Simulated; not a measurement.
# GdPb3, revPBE: a self-consistent calculation at fixed positions

Program: an electronic-structure code (development build), plane waves with its own PAW datasets. The cell is a slab in vacuum. It was generated, and needn't be a real material.

## Input

Lengths are in Å, energies in eV and positions fractional. Keys for the starting density, mixing and convergence are left out.

```yaml
crystal:
  lattice:
    - [4.901912, 0.0, 0.0]
    - [0.006766, 4.932924, 0.0]
    - [0.0, 0.0, 19.58990424]
  atoms:
    - { symbol: Gd, position: [0.977143, 0.983649, 0.43389697] }
    - { symbol: Pb, position: [0.465564, 0.977686, 0.56610304] }
    - { symbol: Pb, position: [0.514809, 0.497645, 0.4420824] }
    - { symbol: Pb, position: [0.986558, 0.508769, 0.56078656] }
kpoints:
  mp_grid: { grid: [4, 4, 1], shift: [0.0, 0.5, 0.0] }
magnetization:
  spin_polarized: true
scf:
  occupations: { method: gaussian, width: 0.0371 }
hamiltonian:
  pseudopotentials: { kind: paw }
  xc: revpbe
efield:
  axis: 3
  dipole_correction: true
basis:
  ecutwfc: 420
```

## Result

- Free energy: -45091.6034 eV per cell, -11272.9008 eV per atom (its zero depends on the PAW datasets)
- Energy extrapolated to zero smearing: -45091.6008 eV per cell
- Valence electrons: 60
- k-points at the start of the run: 8
- Spin: collinear
- Total spin moment of the cell: about 7.6 μB

Electrons near each atom are the smooth valence density's integral over a sphere (radii in Å: Gd 1.40, Pb 1.40). The spheres may overlap, only waves up to 11 Å⁻¹ are summed, and the values aren't ionic charges. The spin moments are the program's own, from other spheres that don't overlap.

| Atom | Electrons | Spin moment, μB |
|---|---|---|
| Gd 1 | 15.62 | 7.02 |
| Pb 2 | 11.94 | 0.06 |
| Pb 3 | 12.04 | 0.00 |
| Pb 4 | 11.97 | 0.03 |

Long-wave Fourier components of the smooth valence density, as the integral over the cell of the density times exp(-iG·r), in electrons:

| h k l | d, Å | Re | Im |
|---|---|---|---|
| 0 0 1 | 19.590 | -54.4 | -1.33 |
| 0 0 2 | 9.795 | 39.4 | 2.42 |
| 0 0 3 | 6.530 | -19.5 | -3.14 |
| 0 1 0 | 4.933 | 2.98 | 3.38 |
| 1 0 0 | 4.902 | 3.30 | 1.63 |
| 0 0 4 | 4.897 | -0.38 | 3.42 |
| 0 1 1 | 4.784 | -2.72 | -4.43 |
| 0 1 -1 | 4.784 | -2.13 | -1.69 |
| 1 0 1 | 4.755 | -1.25 | -3.36 |
| 1 0 -1 | 4.755 | -4.70 | 0.35 |
| 0 1 2 | 4.406 | 1.44 | 4.68 |
| 0 1 -2 | 4.406 | 0.41 | -0.30 |
| 1 0 2 | 4.384 | -0.98 | 4.30 |
| 1 0 -2 | 4.384 | 5.11 | -2.00 |

This state isn't known to be the ground state.
